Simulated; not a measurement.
# Y2P4Cu2, a composed functional: a self-consistent calculation at fixed positions

Program: an electronic-structure code (development build), plane waves with its own PAW datasets. The cell is a known structure type with other elements put in, at an estimated volume. It was generated, and needn't be a real material.

## Input

Lengths are in Å, energies in eV and positions fractional. Keys for the starting density, mixing and convergence are left out.

```yaml
crystal:
  lattice:
    - [3.824374, 0.0, 0.0]
    - [0.0, 3.824374, 0.0]
    - [0.0, 0.0, 9.7193]
  atoms:
    - { symbol: "Y", position: [0.25, 0.25, 0.23757] }
    - { symbol: "Y", position: [0.75, 0.75, 0.76243] }
    - { symbol: P, position: [0.75, 0.25, 0.0] }
    - { symbol: P, position: [0.25, 0.75, 0.0] }
    - { symbol: P, position: [0.75, 0.75, 0.33914] }
    - { symbol: P, position: [0.25, 0.25, 0.66086] }
    - { symbol: Cu, position: [0.75, 0.25, 0.5] }
    - { symbol: Cu, position: [0.25, 0.75, 0.5] }
kpoints:
  mp_grid: { grid: [3, 3, 1], shift: [0, 0, 0] }
magnetization:
  spin_polarized: false
scf:
  occupations: { method: fermi_dirac }
hamiltonian:
  pseudopotentials: { kind: paw }
  xc:
    exchange: pbe
    correlation: pbe
    exx: [{ coeff: 0.297, omega: 0.571 }, { coeff: 0.074 }]
basis:
  ecutwfc: 420
```

## Result

The hybrid ran on the mesh above. Its free energy and density were then corrected to a 5×5×2 mesh, by adding the change that a PBE run showed between the two meshes.

- Free energy: -23983.2845 eV per cell, -2997.9106 eV per atom (its zero depends on the PAW datasets)
- Valence electrons: 80
- k-points at the start of the run: 3
- Spin: not polarised

Electrons near each atom are the smooth valence density's integral over a sphere (radii in Å: Y 1.40, P 1.39, Cu 1.40). The spheres may overlap, only waves up to 11 Å⁻¹ are summed, and the values aren't ionic charges.

| Atom | Electrons |
|---|---|
| Y 1 | 8.87 |
| Y 2 | 8.87 |
| P 3 | 4.33 |
| P 4 | 4.33 |
| P 5 | 4.67 |
| P 6 | 4.67 |
| Cu 7 | 18.78 |
| Cu 8 | 18.78 |

Long-wave Fourier components of the smooth valence density, as its integral over the cell times exp(-iG·r), in electrons:

| h k l | d, Å | Re | Im |
|---|---|---|---|
| 0 0 1 | 9.719 | -31.1 | 0.00 |
| 0 0 2 | 4.860 | 22.1 | 0.00 |
| 0 1 1 | 3.559 | -8.16 | 0.00 |
| 0 1 -1 | 3.559 | 8.16 | 0.00 |
| 1 0 1 | 3.559 | -8.16 | 0.00 |
| 1 0 -1 | 3.559 | 8.16 | 0.00 |
| 0 0 3 | 3.240 | -24.7 | 0.00 |
| 0 1 2 | 3.005 | -4.86 | 0.00 |
| 0 1 -2 | 3.005 | 4.86 | 0.00 |
| 1 0 2 | 3.005 | -4.86 | 0.00 |
| 1 0 -2 | 3.005 | 4.86 | 0.00 |
| 1 1 0 | 2.704 | 18.7 | 0.00 |
| 1 -1 0 | 2.704 | -18.7 | 0.00 |
| 1 1 1 | 2.605 | -24.3 | 0.00 |

This state isn't known to be the ground state.
